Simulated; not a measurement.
# SrFeO3, RPBE with spin-orbit coupling: a self-consistent calculation at fixed positions

Program: an electronic-structure code (development build), plane waves with its own PAW datasets. The cell is a known structure type with other elements put in, at an estimated volume. It was generated, and needn't be a real material.

## Input

Lengths are in Å, energies in eV and positions fractional. Keys for the starting density, mixing and convergence are left out.

```yaml
crystal:
  lattice:
    - [3.87352858, 0.0, 0.0]
    - [0.0, 3.87352858, 0.0]
    - [0.0, 0.0, 3.87352858]
  atoms:
    - { symbol: Sr, position: [0.5, 0.5, 0.5] }
    - { symbol: Fe, position: [0.0, 0.0, 0.0], spin: 4, spin_axis: [1.0, 0.0, 0.0] }
    - { symbol: O, position: [0.5, 0.0, 0.0] }
    - { symbol: O, position: [0.0, 0.5, 0.0] }
    - { symbol: O, position: [0.0, 0.0, 0.5] }
kpoints:
  mp_grid: { grid: [5, 5, 5], shift: [0.0, 0.0, 0.0] }
magnetization:
  noncollinear: true
  spin_orbit: true
scf:
  occupations: { method: fermi_dirac }
hamiltonian:
  pseudopotentials: { kind: paw_fr }
  xc: rpbe
basis:
  ecutwfc: 420
```

## Result

- Free energy: -9746.9639 eV per cell, -1949.3928 eV per atom (its zero depends on the PAW datasets)
- Energy extrapolated to zero smearing: -9746.9288 eV per cell
- Valence electrons: 44
- k-points at the start of the run: 18
- Spin: spinor wavefunctions
- Total spin moment of the cell: about (3.4, 0.0, 0.0) μB

Electrons near each atom are the smooth valence density's integral over a sphere (radii in Å: Sr 1.40, Fe 1.40, O 0.95). The spheres may overlap, only waves up to 11 Å⁻¹ are summed, and the values aren't ionic charges. The spin moments are the program's own, under a smooth weight round each atom that overlaps its neighbours', so an atom can show some of a neighbour's spin and they needn't add up to the total.

| Atom | Electrons | Spin moment (x, y, z), μB |
|---|---|---|
| Sr 1 | 8.04 | 0.01, 0.00, 0.00 |
| Fe 2 | 16.50 | 2.78, 0.00, 0.00 |
| O 3 | 5.67 | 0.40, 0.00, 0.00 |
| O 4 | 5.67 | 0.40, 0.00, 0.00 |
| O 5 | 5.67 | 0.40, 0.00, 0.00 |

Long-wave Fourier components of the smooth valence density, as its integral over the cell times exp(-iG·r), in electrons:

| h k l | d, Å | Re | Im |
|---|---|---|---|
| 0 0 1 | 3.873 | 11.7 | 0.00 |
| 0 1 0 | 3.873 | 11.7 | 0.00 |
| 1 0 0 | 3.873 | 11.7 | 0.00 |
| 0 1 1 | 2.739 | 10.5 | 0.00 |
| 0 1 -1 | 2.739 | 10.5 | 0.00 |
| 1 0 1 | 2.739 | 10.5 | 0.00 |
| 1 0 -1 | 2.739 | 10.5 | 0.00 |
| 1 1 0 | 2.739 | 10.5 | 0.00 |
| 1 -1 0 | 2.739 | 10.5 | 0.00 |
| 1 1 1 | 2.236 | -4.21 | 0.00 |
| 1 1 -1 | 2.236 | -4.21 | 0.00 |
| 1 -1 1 | 2.236 | -4.21 | 0.00 |
| 1 -1 -1 | 2.236 | -4.21 | 0.00 |
| 0 0 2 | 1.937 | 18.8 | 0.00 |

This state isn't known to be the ground state.
